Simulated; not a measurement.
# Ag2Br2N2H14Al8Sr4, PBE: a self-consistent calculation at fixed positions

Program: an electronic-structure code (development build), plane waves with its own PAW datasets. The cell is a stack of two films. It was generated, and needn't be a real material.

## Input

Lengths are in Å, energies in eV and positions fractional. Keys for the starting density, mixing and convergence are left out.

```yaml
crystal:
  lattice:
    - [5.421555, 0.014075, -0.003019]
    - [-0.011583, -4.431238, -0.003519]
    - [-0.012582, 0.017824, 22.501066]
  atoms:
    - { symbol: Ag, position: [0.757573, 0.784812, 0.294017] }
    - { symbol: Ag, position: [0.240769, 0.436161, 0.269041] }
    - { symbol: Br, position: [0.759295, 0.215929, 0.209898] }
    - { symbol: Br, position: [0.263284, 0.237621, 0.031779] }
    - { symbol: "N", position: [0.749511, 0.717941, 0.059902] }
    - { symbol: "N", position: [0.24747, 0.727674, 0.180704] }
    - { symbol: H, position: [0.7531, 0.857373, 0.101225] }
    - { symbol: H, position: [0.251907, 0.581357, 0.139414] }
    - { symbol: H, position: [0.901297, 0.600224, 0.059912] }
    - { symbol: H, position: [0.396565, 0.841963, 0.181278] }
    - { symbol: H, position: [0.099941, 0.851917, 0.179598] }
    - { symbol: H, position: [0.616604, 0.594824, 0.058188] }
    - { symbol: H, position: [0.003844, 0.664469, 0.365194] }
    - { symbol: H, position: [0.012408, 0.17052, 0.529917] }
    - { symbol: H, position: [0.003804, 0.672329, 0.69317] }
    - { symbol: H, position: [0.011038, 0.17487, 0.85841] }
    - { symbol: H, position: [0.819382, 0.144535, 0.422513] }
    - { symbol: H, position: [0.815609, 0.659135, 0.585777] }
    - { symbol: H, position: [0.802792, 0.166111, 0.74956] }
    - { symbol: H, position: [0.81921, 0.666438, 0.9137] }
    - { symbol: Al, position: [0.368498, 0.677321, 0.368337] }
    - { symbol: Al, position: [0.357418, 0.17506, 0.531816] }
    - { symbol: Al, position: [0.373966, 0.667174, 0.694296] }
    - { symbol: Al, position: [0.366483, 0.168707, 0.85572] }
    - { symbol: Al, position: [0.456603, 0.178076, 0.418383] }
    - { symbol: Al, position: [0.453894, 0.665955, 0.586238] }
    - { symbol: Al, position: [0.458991, 0.161306, 0.751012] }
    - { symbol: Al, position: [0.453795, 0.653808, 0.91721] }
    - { symbol: Sr, position: [0.900607, 0.656959, 0.472895] }
    - { symbol: Sr, position: [0.914441, 0.169172, 0.639336] }
    - { symbol: Sr, position: [0.895401, 0.66638, 0.800725] }
    - { symbol: Sr, position: [0.910676, 0.169044, 0.96625] }
kpoints:
  mp_grid: { grid: [4, 4, 1], shift: [0.5, 0.0, 0.0] }
magnetization:
  spin_polarized: false
scf:
  occupations: { method: fermi_dirac }
  lower_state_search: "off"
hamiltonian:
  pseudopotentials: { kind: paw }
  xc: pbe
basis:
  ecutwfc: 420
```

## Result

- Free energy: -40219.4516 eV per cell, -1256.8579 eV per atom (its zero depends on the PAW datasets)
- Energy extrapolated to zero smearing: -40219.3198 eV per cell
- Valence electrons: 140
- k-points at the start of the run: 8
- Spin: not polarised

Electrons near each atom are the smooth valence density's integral over a sphere (radii in Å: Ag 1.40, Br 1.40, N 1.02, H 0.66, Al 1.40, Sr 1.40). The spheres may overlap, only waves up to 11 Å⁻¹ are summed, and the values aren't ionic charges.

| Atom | Electrons |
|---|---|
| Ag 1 | 17.89 |
| Ag 2 | 17.91 |
| Br 3 | 6.05 |
| Br 4 | 6.23 |
| N 5 | 5.53 |
| N 6 | 5.46 |
| H 7 | 0.79 |
| H 8 | 0.77 |
| H 9 | 1.05 |
| H 10 | 1.09 |
| H 11 | 1.04 |
| H 12 | 1.21 |
| H 13 | 0.60 |
| H 14 | 0.64 |
| H 15 | 0.63 |
| H 16 | 0.63 |
| H 17 | 0.62 |
| H 18 | 0.63 |
| H 19 | 0.65 |
| H 20 | 0.63 |
| Al 21 | 2.11 |
| Al 22 | 2.11 |
| Al 23 | 2.12 |
| Al 24 | 2.13 |
| Al 25 | 2.07 |
| Al 26 | 2.14 |
| Al 27 | 2.19 |
| Al 28 | 1.92 |
| Sr 29 | 8.00 |
| Sr 30 | 8.01 |
| Sr 31 | 8.01 |
| Sr 32 | 8.18 |

Long-wave Fourier components of the smooth valence density, as its integral over the cell times exp(-iG·r), in electrons:

| h k l | d, Å | Re | Im |
|---|---|---|---|
| 0 0 1 | 22.501 | -0.18 | -27.2 |
| 0 0 2 | 11.251 | -23.3 | 6.50 |
| 0 0 3 | 7.500 | 15.1 | 23.8 |
| 0 0 4 | 5.625 | 28.7 | -14.7 |
| 1 0 0 | 5.421 | 19.2 | 12.2 |
| 1 0 -1 | 5.272 | 4.61 | -9.28 |
| 1 0 1 | 5.269 | -6.57 | 2.76 |
| 1 0 -2 | 4.886 | 8.43 | 2.83 |
| 1 0 2 | 4.882 | -2.87 | 4.90 |
| 0 0 5 | 4.500 | -8.22 | -24.2 |
| 0 1 0 | 4.431 | -12.1 | 10.7 |
| 1 0 -3 | 4.396 | -4.14 | 3.35 |
| 1 0 3 | 4.391 | 5.55 | 8.12 |
| 0 1 -1 | 4.349 | -9.33 | -18.1 |

This state isn't known to be the ground state.
